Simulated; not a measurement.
# Ca3SiMn3Ga2, a composed functional: a self-consistent calculation at fixed positions

Program: an electronic-structure code (development build), plane waves with its own PAW datasets. The cell is a slab in vacuum. It was generated, and needn't be a real material.

## Input

Lengths are in Å, energies in eV and positions fractional. Keys for the starting density, mixing and convergence are left out.

```yaml
crystal:
  lattice:
    - [4.345224, 0.0, 0.0]
    - [0.369914, 6.959392, 0.0]
    - [0.0, 0.0, 22.54387892]
  atoms:
    - { symbol: Ca, position: [0.505306, 0.957157, 0.59075864] }
    - { symbol: Ca, position: [0.482602, 0.608618, 0.47285034] }
    - { symbol: Ca, position: [0.512334, 0.436354, 0.62295752] }
    - { symbol: Si, position: [0.516789, 0.170611, 0.47384676] }
    - { symbol: Mn, position: [0.983077, 0.316921, 0.3983073] }
    - { symbol: Mn, position: [0.002501, 0.916679, 0.46616468] }
    - { symbol: Mn, position: [0.98849, 0.291005, 0.53026491] }
    - { symbol: Ga, position: [0.003383, 0.678223, 0.56068491] }
    - { symbol: Ga, position: [0.991183, 0.692862, 0.37704248] }
kpoints:
  mp_grid: { grid: [4, 3, 1], shift: [0.0, 0.5, 0.0] }
magnetization:
  spin_polarized: false
scf:
  occupations: { method: methfessel_paxton, width: 0.1012 }
  lower_state_search: "off"
hamiltonian:
  pseudopotentials: { kind: paw }
  xc: { exchange: r2scan, correlation: pbesol }
efield:
  axis: 3
  dipole_correction: true
basis:
  ecutwfc: 500
```

## Result

- Free energy: -25419.8806 eV per cell, -2824.4312 eV per atom (its zero depends on the PAW datasets)
- Energy extrapolated to zero smearing: -25419.8787 eV per cell
- Valence electrons: 105
- k-points at the start of the run: 7
- Spin: not polarised

Electrons near each atom are the smooth valence density's integral over a sphere (radii in Å: Ca 1.40, Si 1.40, Mn 1.40, Ga 1.40). The spheres may overlap, only waves up to 11 Å⁻¹ are summed, and the values aren't ionic charges.

| Atom | Electrons |
|---|---|
| Ca 1 | 8.38 |
| Ca 2 | 8.48 |
| Ca 3 | 8.37 |
| Si 4 | 3.11 |
| Mn 5 | 13.87 |
| Mn 6 | 14.14 |
| Mn 7 | 14.11 |
| Ga 8 | 12.08 |
| Ga 9 | 11.81 |

Long-wave Fourier components of the smooth valence density, as its integral over the cell times exp(-iG·r), in electrons:

| h k l | d, Å | Re | Im |
|---|---|---|---|
| 0 0 1 | 22.544 | -91.3 | -3.58 |
| 0 0 2 | 11.272 | 57.1 | 4.69 |
| 0 0 3 | 7.515 | -18.8 | -2.25 |
| 0 1 0 | 6.959 | -11.4 | 4.58 |
| 0 1 1 | 6.650 | 9.73 | -2.66 |
| 0 1 -1 | 6.650 | 6.02 | -4.75 |
| 0 1 2 | 5.922 | -1.26 | 0.63 |
| 0 1 -2 | 5.922 | 2.06 | 2.66 |
| 0 0 4 | 5.636 | -8.37 | -2.71 |
| 0 1 3 | 5.106 | -8.78 | -0.41 |
| 0 1 -3 | 5.106 | -7.82 | 1.09 |
| 0 0 5 | 4.509 | 17.3 | 7.42 |
| 0 1 4 | 4.380 | 13.3 | 3.01 |
| 0 1 -4 | 4.380 | 9.08 | -5.57 |

This state isn't known to be the ground state.
